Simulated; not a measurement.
# F6FeSnCr, r2SCAN: a self-consistent calculation at fixed positions

Program: an electronic-structure code (development build), plane waves with its own PAW datasets. The cell is a crystal's, with a point defect. It was generated, and needn't be a real material.

## Input

Lengths are in Å, energies in eV and positions fractional. Keys for the starting density, mixing and convergence are left out.

```yaml
crystal:
  lattice:
    - [5.45736, -0.017926, -0.042151]
    - [-2.744205, 4.786039, 0.090164]
    - [-2.771348, 1.672283, 4.962425]
  atoms:
    - { symbol: F, position: [0.410134, 0.981933, 0.25709] }
    - { symbol: F, position: [0.988381, 0.196148, 0.250093] }
    - { symbol: F, position: [0.805782, 0.563361, 0.264184] }
    - { symbol: F, position: [0.547599, 0.982006, 0.769096] }
    - { symbol: F, position: [0.980553, 0.799048, 0.735629] }
    - { symbol: F, position: [0.216947, 0.435727, 0.759024] }
    - { symbol: Fe, position: [0.498449, 0.531981, 0.468191] }
    - { symbol: Sn, position: [0.007299, 0.009439, 0.957328] }
    - { symbol: Cr, position: [0.784937, 0.188778, 0.469293] }
kpoints:
  mp_grid: { grid: [4, 4, 4], shift: [0.0, 0.0, 0.0] }
magnetization:
  spin_polarized: false
scf:
  occupations: { method: fermi_dirac, width: 0.0116 }
  lower_state_search: "off"
hamiltonian:
  pseudopotentials: { kind: paw }
  xc: r2scan
basis:
  ecutwfc: 500
```

## Result

- Free energy: -18759.3110 eV per cell, -2084.3679 eV per atom (its zero depends on the PAW datasets)
- Energy extrapolated to zero smearing: -18759.3087 eV per cell
- Valence electrons: 86
- k-points at the start of the run: 36
- Spin: not polarised

Electrons near each atom are the smooth valence density's integral over a sphere (radii in Å: F 0.96, Fe 1.40, Sn 1.40, Cr 1.40). The spheres may overlap, only waves up to 11 Å⁻¹ are summed, and the values aren't ionic charges.

| Atom | Electrons |
|---|---|
| F 1 | 6.76 |
| F 2 | 6.68 |
| F 3 | 6.77 |
| F 4 | 6.68 |
| F 5 | 6.70 |
| F 6 | 6.71 |
| Fe 7 | 14.73 |
| Sn 8 | 12.43 |
| Cr 9 | 13.89 |

Long-wave Fourier components of the smooth valence density, as its integral over the cell times exp(-iG·r), in electrons:

| h k l | d, Å | Re | Im |
|---|---|---|---|
| 0 0 1 | 4.916 | -14.7 | -1.93 |
| 1 -1 -1 | 4.559 | 9.89 | -10.7 |
| 0 1 0 | 4.505 | 6.54 | -7.00 |
| 1 0 0 | 4.502 | 4.24 | 9.87 |
| 0 1 1 | 4.062 | 10.2 | 10.1 |
| 1 0 -1 | 3.977 | 10.1 | -14.3 |
| 1 -1 0 | 3.945 | 7.90 | 9.03 |
| 1 -1 -2 | 2.953 | 18.5 | 3.14 |
| 1 0 1 | 2.909 | 22.9 | -6.74 |
| 0 1 -1 | 2.879 | 22.2 | 1.52 |
| 1 -2 -1 | 2.757 | 15.2 | 4.07 |
| 1 1 0 | 2.743 | 14.3 | -2.90 |
| 2 -1 -1 | 2.728 | 9.78 | -0.60 |
| 0 1 2 | 2.543 | -1.61 | -5.74 |

This state isn't known to be the ground state.
